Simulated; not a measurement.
# Hg3Sr3O6NaS, r2SCAN: a self-consistent calculation at fixed positions

Program: an electronic-structure code (development build), plane waves with its own PAW datasets. The cell is a stack of two films. It was generated, and needn't be a real material.

## Input

Lengths are in Å, energies in eV and positions fractional. Keys for the starting density, mixing and convergence are left out.

```yaml
crystal:
  lattice:
    - [3.938341, 0.006905, 0.014246]
    - [-1.96319, 3.406104, 0.007525]
    - [0.081749, 0.09706, 22.501565]
  atoms:
    - { symbol: Hg, position: [0.721531, 0.003488, 0.228775] }
    - { symbol: Hg, position: [0.283375, 0.432806, 0.776873] }
    - { symbol: Hg, position: [0.948075, 0.697605, 0.50173] }
    - { symbol: Sr, position: [0.702466, 0.058387, 0.647553] }
    - { symbol: Sr, position: [0.304003, 0.42955, 0.363815] }
    - { symbol: Sr, position: [0.908972, 0.674774, 0.093085] }
    - { symbol: O, position: [0.940135, 0.682895, 0.583922] }
    - { symbol: O, position: [0.651955, 0.060627, 0.317497] }
    - { symbol: O, position: [0.343646, 0.461163, 0.038648] }
    - { symbol: O, position: [0.99663, 0.691305, 0.419711] }
    - { symbol: O, position: [0.317896, 0.466108, 0.685711] }
    - { symbol: O, position: [0.657781, 0.068364, 0.143513] }
    - { symbol: Na, position: [0.528767, 0.910483, 0.946307] }
    - { symbol: S, position: [0.882482, 0.511445, 0.876971] }
kpoints:
  mp_grid: { grid: [5, 5, 1], shift: [0.5, 0.5, 0.5] }
magnetization:
  spin_polarized: false
scf:
  occupations: { method: fermi_dirac, width: 0.0234 }
  lower_state_search: "off"
hamiltonian:
  pseudopotentials: { kind: paw }
  xc: r2scan
basis:
  ecutwfc: 500
```

## Result

- Free energy: -57958.5775 eV per cell, -4139.8984 eV per atom (its zero depends on the PAW datasets)
- Energy extrapolated to zero smearing: -57958.5618 eV per cell
- Valence electrons: 141
- k-points at the start of the run: 13
- Spin: not polarised

Electrons near each atom are the smooth valence density's integral over a sphere (radii in Å: Hg 1.40, Sr 1.40, O 0.95, Na 1.40, S 1.32). The spheres may overlap, only waves up to 11 Å⁻¹ are summed, and the values aren't ionic charges.

| Atom | Electrons |
|---|---|
| Hg 1 | 18.77 |
| Hg 2 | 18.49 |
| Hg 3 | 19.21 |
| Sr 4 | 8.17 |
| Sr 5 | 8.12 |
| Sr 6 | 8.13 |
| O 7 | 5.72 |
| O 8 | 5.64 |
| O 9 | 5.50 |
| O 10 | 5.75 |
| O 11 | 5.67 |
| O 12 | 5.65 |
| Na 13 | 8.28 |
| S 14 | 5.07 |

Long-wave Fourier components of the smooth valence density, as its integral over the cell times exp(-iG·r), in electrons:

| h k l | d, Å | Re | Im |
|---|---|---|---|
| 0 0 1 | 22.500 | -11.0 | -3.75 |
| 0 0 2 | 11.250 | -8.73 | -4.77 |
| 0 0 3 | 7.500 | -10.0 | -4.25 |
| 0 0 4 | 5.625 | 14.7 | -0.27 |
| 0 0 5 | 4.500 | -0.95 | 1.66 |
| 0 0 6 | 3.750 | -3.55 | 3.50 |
| 1 0 0 | 3.415 | 3.49 | 12.2 |
| 0 1 0 | 3.409 | -7.16 | 14.5 |
| 1 -1 0 | 3.405 | -4.60 | 18.9 |
| 1 0 1 | 3.382 | 4.12 | -2.42 |
| 0 1 1 | 3.375 | 10.5 | -40.7 |
| 1 0 -1 | 3.372 | -50.4 | -2.57 |
| 1 -1 1 | 3.368 | -1.27 | 32.1 |
| 0 1 -1 | 3.367 | 3.49 | 15.4 |

This state isn't known to be the ground state.
